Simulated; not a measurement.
# KNi2In9Ge, a composed functional: a self-consistent calculation at fixed positions

Program: an electronic-structure code (development build), plane waves with its own PAW datasets. The cell is a crystal's, with a point defect. It was generated, and needn't be a real material.

## Input

Lengths are in Å, energies in eV and positions fractional. Keys for the starting density, mixing and convergence are left out.

```yaml
crystal:
  lattice:
    - [4.526798, 7.736065, 0.214845]
    - [-4.425868, 7.677793, 0.192186]
    - [0.010923, 0.113283, 4.299883]
  atoms:
    - { symbol: K, position: [0.005572, 0.996914, 0.982961] }
    - { symbol: Ni, position: [0.33818, 0.332342, 0.025212] }
    - { symbol: Ni, position: [0.675274, 0.664757, 0.997454] }
    - { symbol: In, position: [0.212116, 0.200985, 0.504091] }
    - { symbol: In, position: [0.789728, 0.417865, 0.500086] }
    - { symbol: In, position: [0.578428, 0.209191, 0.500156] }
    - { symbol: In, position: [0.779851, 0.803819, 0.490069] }
    - { symbol: In, position: [0.199629, 0.598056, 0.512316] }
    - { symbol: In, position: [0.420778, 0.792176, 0.498278] }
    - { symbol: In, position: [0.001148, 0.491882, 0.00748] }
    - { symbol: In, position: [0.49052, 0.508501, 0.011316] }
    - { symbol: In, position: [0.504047, 0.997789, 0.988041] }
    - { symbol: Ge, position: [0.127422, 0.653413, 0.036404] }
kpoints:
  mp_grid: { grid: [3, 3, 4], shift: [0.5, 0.0, 0.0] }
magnetization:
  spin_polarized: false
scf:
  occupations: { method: fermi_dirac, width: 0.1031 }
  lower_state_search: "off"
hamiltonian:
  pseudopotentials: { kind: paw }
  xc: { exchange: r2scan, correlation: pbe }
basis:
  ecutwfc: 500
```

## Result

- Free energy: -68034.4913 eV per cell, -5233.4224 eV per atom (its zero depends on the PAW datasets)
- Energy extrapolated to zero smearing: -68034.4146 eV per cell
- Valence electrons: 176
- k-points at the start of the run: 19
- Spin: not polarised

Electrons near each atom are the smooth valence density's integral over a sphere (radii in Å: K 1.40, Ni 1.38, In 1.40, Ge 1.40). The spheres may overlap, only waves up to 11 Å⁻¹ are summed, and the values aren't ionic charges.

| Atom | Electrons |
|---|---|
| K 1 | 7.89 |
| Ni 2 | 17.74 |
| Ni 3 | 17.65 |
| In 4 | 11.41 |
| In 5 | 11.38 |
| In 6 | 11.39 |
| In 7 | 11.43 |
| In 8 | 11.94 |
| In 9 | 11.42 |
| In 10 | 11.77 |
| In 11 | 11.53 |
| In 12 | 11.55 |
| Ge 13 | 13.98 |

Long-wave Fourier components of the smooth valence density, as its integral over the cell times exp(-iG·r), in electrons:

| h k l | d, Å | Re | Im |
|---|---|---|---|
| 1 0 0 | 7.783 | -20.7 | -9.13 |
| 1 1 0 | 7.698 | -26.9 | 12.6 |
| 0 1 0 | 7.696 | -34.8 | 11.8 |
| 2 1 0 | 4.477 | 31.1 | 2.09 |
| 1 -1 0 | 4.476 | 7.94 | -2.42 |
| 1 2 0 | 4.428 | 7.52 | -3.03 |
| 0 0 1 | 4.295 | 19.6 | -4.24 |
| 2 0 0 | 3.891 | -4.70 | -11.5 |
| 2 2 0 | 3.849 | -14.5 | 6.39 |
| 0 2 0 | 3.848 | -8.41 | -10.3 |
| 1 1 1 | 3.838 | -5.56 | 11.6 |
| 1 0 1 | 3.810 | -5.82 | -7.89 |
| 0 1 1 | 3.787 | -19.2 | 12.7 |
| 0 1 -1 | 3.716 | -19.5 | 4.33 |

This state isn't known to be the ground state.
